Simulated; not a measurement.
# InKRb2F6N2Cl4, PBE: a self-consistent calculation at fixed positions

Program: an electronic-structure code (development build), plane waves with its own PAW datasets. The cell is a stack of two films. It was generated, and needn't be a real material.

## Input

Lengths are in Å, energies in eV and positions fractional. Keys for the starting density, mixing and convergence are left out.

```yaml
crystal:
  lattice:
    - [5.855917, 0.000945, -0.019508]
    - [-0.005919, 6.284191, 0.010389]
    - [-0.027631, 0.013701, 8.244149]
  atoms:
    - { symbol: In, position: [0.596317, 0.490688, 0.144235] }
    - { symbol: K, position: [0.111108, 0.982422, 0.152565] }
    - { symbol: Rb, position: [0.083791, 0.460635, 0.45382] }
    - { symbol: Rb, position: [0.604047, 0.994895, 0.439135] }
    - { symbol: F, position: [0.15945, 0.029159, 0.477154] }
    - { symbol: F, position: [0.33188, 0.272012, 0.094016] }
    - { symbol: F, position: [0.567613, 0.472024, 0.395729] }
    - { symbol: F, position: [0.843574, 0.732903, 0.156844] }
    - { symbol: F, position: [0.446907, 0.735596, 0.159347] }
    - { symbol: F, position: [0.805284, 0.257755, 0.142026] }
    - { symbol: "N", position: [0.024775, 0.459669, 0.892893] }
    - { symbol: "N", position: [0.535592, 0.950891, 0.721211] }
    - { symbol: Cl, position: [0.207442, 0.839859, 0.888873] }
    - { symbol: Cl, position: [0.89129, 0.062866, 0.888006] }
    - { symbol: Cl, position: [0.694812, 0.569914, 0.747576] }
    - { symbol: Cl, position: [0.378436, 0.313205, 0.723014] }
kpoints:
  mp_grid: { grid: [3, 3, 3], shift: [0.5, 0.0, 0.0] }
magnetization:
  spin_polarized: false
scf:
  occupations: { method: fermi_dirac }
  lower_state_search: "off"
hamiltonian:
  pseudopotentials: { kind: paw }
  xc: pbe
basis:
  ecutwfc: 420
```

## Result

- Free energy: -23598.4149 eV per cell, -1474.9009 eV per atom (its zero depends on the PAW datasets)
- Energy extrapolated to zero smearing: -23598.2652 eV per cell
- Valence electrons: 120
- k-points at the start of the run: 14
- Spin: not polarised

Electrons near each atom are the smooth valence density's integral over a sphere (radii in Å: In 1.40, K 1.40, Rb 1.40, F 0.96, N 1.02, Cl 1.28). The spheres may overlap, only waves up to 11 Å⁻¹ are summed, and the values aren't ionic charges.

| Atom | Electrons |
|---|---|
| In 1 | 12.26 |
| K 2 | 8.18 |
| Rb 3 | 7.47 |
| Rb 4 | 7.52 |
| F 5 | 6.63 |
| F 6 | 6.68 |
| F 7 | 6.71 |
| F 8 | 6.72 |
| F 9 | 6.83 |
| F 10 | 6.74 |
| N 11 | 4.05 |
| N 12 | 4.14 |
| Cl 13 | 6.01 |
| Cl 14 | 5.99 |
| Cl 15 | 5.97 |
| Cl 16 | 5.99 |

Long-wave Fourier components of the smooth valence density, as its integral over the cell times exp(-iG·r), in electrons:

| h k l | d, Å | Re | Im |
|---|---|---|---|
| 0 0 1 | 8.244 | 13.6 | -18.7 |
| 0 1 0 | 6.284 | -4.71 | -3.75 |
| 1 0 0 | 5.856 | -8.79 | 2.72 |
| 0 1 1 | 5.006 | -1.07 | 8.83 |
| 0 1 -1 | 4.990 | -4.29 | -3.22 |
| 1 0 -1 | 4.789 | -0.99 | -1.05 |
| 1 0 1 | 4.759 | 10.6 | 7.55 |
| 1 -1 0 | 4.286 | 15.9 | -10.5 |
| 1 1 0 | 4.282 | 8.43 | -13.4 |
| 0 0 2 | 4.122 | -2.20 | -13.5 |
| 1 -1 -1 | 3.814 | 10.2 | 6.45 |
| 1 1 -1 | 3.804 | 19.6 | 9.81 |
| 1 1 1 | 3.796 | 4.06 | -15.6 |
| 1 -1 1 | 3.792 | 0.56 | -13.4 |

This state isn't known to be the ground state.
